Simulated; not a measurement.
# Zn2Y2, PBE: a self-consistent calculation at fixed positions

Program: an electronic-structure code (development build), plane waves with its own PAW datasets. The cell is strained, with displaced atoms. It was generated, and needn't be a real material.

## Input

Lengths are in Å, energies in eV and positions fractional. Keys for the starting density, mixing and convergence are left out.

```yaml
crystal:
  lattice:
    - [6.981922, -0.008423, -0.000407]
    - [-0.004211, 3.489941, 0.000421]
    - [-0.000204, 0.000421, 3.4945]
  atoms:
    - { symbol: Zn, position: [0.2453, 0.422141, 0.425996] }
    - { symbol: Zn, position: [0.748716, 0.536087, 0.580284] }
    - { symbol: "Y", position: [0.983652, 0.952957, 0.988739] }
    - { symbol: "Y", position: [0.463841, 0.967604, 0.951399] }
kpoints:
  mp_grid: { grid: [3, 5, 5], shift: [0.0, 0.5, 0.5] }
magnetization:
  spin_polarized: false
scf:
  occupations: { method: fermi_dirac }
  lower_state_search: "off"
hamiltonian:
  pseudopotentials: { kind: paw }
  xc: pbe
basis:
  ecutwfc: 420
```

## Result

- Free energy: -14336.1868 eV per cell, -3584.0467 eV per atom (its zero depends on the PAW datasets)
- Energy extrapolated to zero smearing: -14336.1186 eV per cell
- Valence electrons: 46
- k-points at the start of the run: 38
- Spin: not polarised

Electrons near each atom are the smooth valence density's integral over a sphere (radii in Å: Zn 1.40, Y 1.40). The spheres may overlap, only waves up to 11 Å⁻¹ are summed, and the values aren't ionic charges.

| Atom | Electrons |
|---|---|
| Zn 1 | 11.41 |
| Zn 2 | 11.35 |
| Y 3 | 8.98 |
| Y 4 | 8.97 |

Long-wave Fourier components of the smooth valence density, as its integral over the cell times exp(-iG·r), in electrons:

| h k l | d, Å | Re | Im |
|---|---|---|---|
| 1 0 0 | 6.982 | 0.43 | -1.14 |
| 0 0 1 | 3.494 | -4.20 | 2.62 |
| 2 0 0 | 3.491 | -6.78 | 3.30 |
| 0 1 0 | 3.490 | -5.11 | 0.80 |
| 1 0 -1 | 3.125 | 7.95 | 0.92 |
| 1 0 1 | 3.125 | -7.60 | -1.81 |
| 1 -1 0 | 3.125 | 5.79 | -1.84 |
| 1 1 0 | 3.119 | -6.12 | -1.08 |
| 2 -1 0 | 2.471 | 21.9 | -0.68 |
| 2 0 -1 | 2.470 | 21.3 | 1.89 |
| 0 1 1 | 2.470 | 17.1 | 4.51 |
| 2 0 1 | 2.470 | 19.8 | 4.10 |
| 0 1 -1 | 2.469 | 22.6 | 2.71 |
| 2 1 0 | 2.465 | 20.3 | 6.72 |

This state isn't known to be the ground state.
